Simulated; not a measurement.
# Sn2Y2Au2, a composed functional: a self-consistent calculation at fixed positions

Program: an electronic-structure code (development build), plane waves with its own PAW datasets. The cell is strained, with displaced atoms. It was generated, and needn't be a real material.

## Input

Lengths are in Å, energies in eV and positions fractional. Keys for the starting density, mixing and convergence are left out.

```yaml
crystal:
  lattice:
    - [2.301879, 3.997407, 0.002013]
    - [-2.30193, 3.997437, -0.002994]
    - [0.007964, -0.000901, 7.352977]
  atoms:
    - { symbol: Sn, position: [0.697682, 0.619788, 0.485738] }
    - { symbol: Sn, position: [0.304744, 0.319686, 0.932143] }
    - { symbol: "Y", position: [0.973651, 0.062972, 0.266327] }
    - { symbol: "Y", position: [0.964842, 0.976687, 0.751963] }
    - { symbol: Au, position: [0.615299, 0.725773, 0.115056] }
    - { symbol: Au, position: [0.370946, 0.284561, 0.521247] }
kpoints:
  mp_grid: { grid: [3, 3, 1], shift: [0, 0, 0] }
magnetization:
  spin_polarized: false
scf:
  occupations: { method: methfessel_paxton, width: 0.2516 }
hamiltonian:
  pseudopotentials: { kind: paw }
  xc: { preset: r2scan0, exx: 0.14 }
basis:
  ecutwfc: 500
```

## Result

The hybrid ran on the mesh above. Its free energy and density were then corrected to a 5×5×3 mesh, by adding the change that an r2SCAN run showed between the two meshes.

- Free energy: -46123.9157 eV per cell, -7687.3193 eV per atom (its zero depends on the PAW datasets)
- Valence electrons: 88
- k-points at the start of the run: 5
- Spin: not polarised

Electrons near each atom are the smooth valence density's integral over a sphere (radii in Å: Sn 1.40, Y 1.40, Au 1.40). The spheres may overlap, only waves up to 11 Å⁻¹ are summed, and the values aren't ionic charges.

| Atom | Electrons |
|---|---|
| Sn 1 | 12.59 |
| Sn 2 | 12.44 |
| Y 3 | 8.93 |
| Y 4 | 8.89 |
| Au 5 | 18.02 |
| Au 6 | 18.11 |

Long-wave Fourier components of the smooth valence density, as the integral over the cell of the density times exp(-iG·r), in electrons:

| h k l | d, Å | Re | Im |
|---|---|---|---|
| 0 0 1 | 7.353 | -6.06 | -5.11 |
| 1 1 0 | 3.997 | -14.0 | -1.32 |
| 0 1 0 | 3.990 | -3.82 | -3.78 |
| 1 0 0 | 3.990 | -13.8 | 1.79 |
| 0 0 2 | 3.676 | 17.9 | -6.75 |
| 1 1 -1 | 3.512 | 15.2 | -5.93 |
| 1 1 1 | 3.512 | -16.7 | -3.58 |
| 0 1 -1 | 3.510 | -7.28 | 8.67 |
| 1 0 1 | 3.509 | 12.4 | 3.64 |
| 1 0 -1 | 3.504 | -9.96 | -4.98 |
| 0 1 1 | 3.504 | 15.1 | 9.41 |
| 1 1 -2 | 2.706 | -12.4 | -0.21 |
| 0 1 -2 | 2.706 | -30.7 | -6.81 |
| 1 0 2 | 2.706 | -12.1 | 2.56 |

This state isn't known to be the ground state.
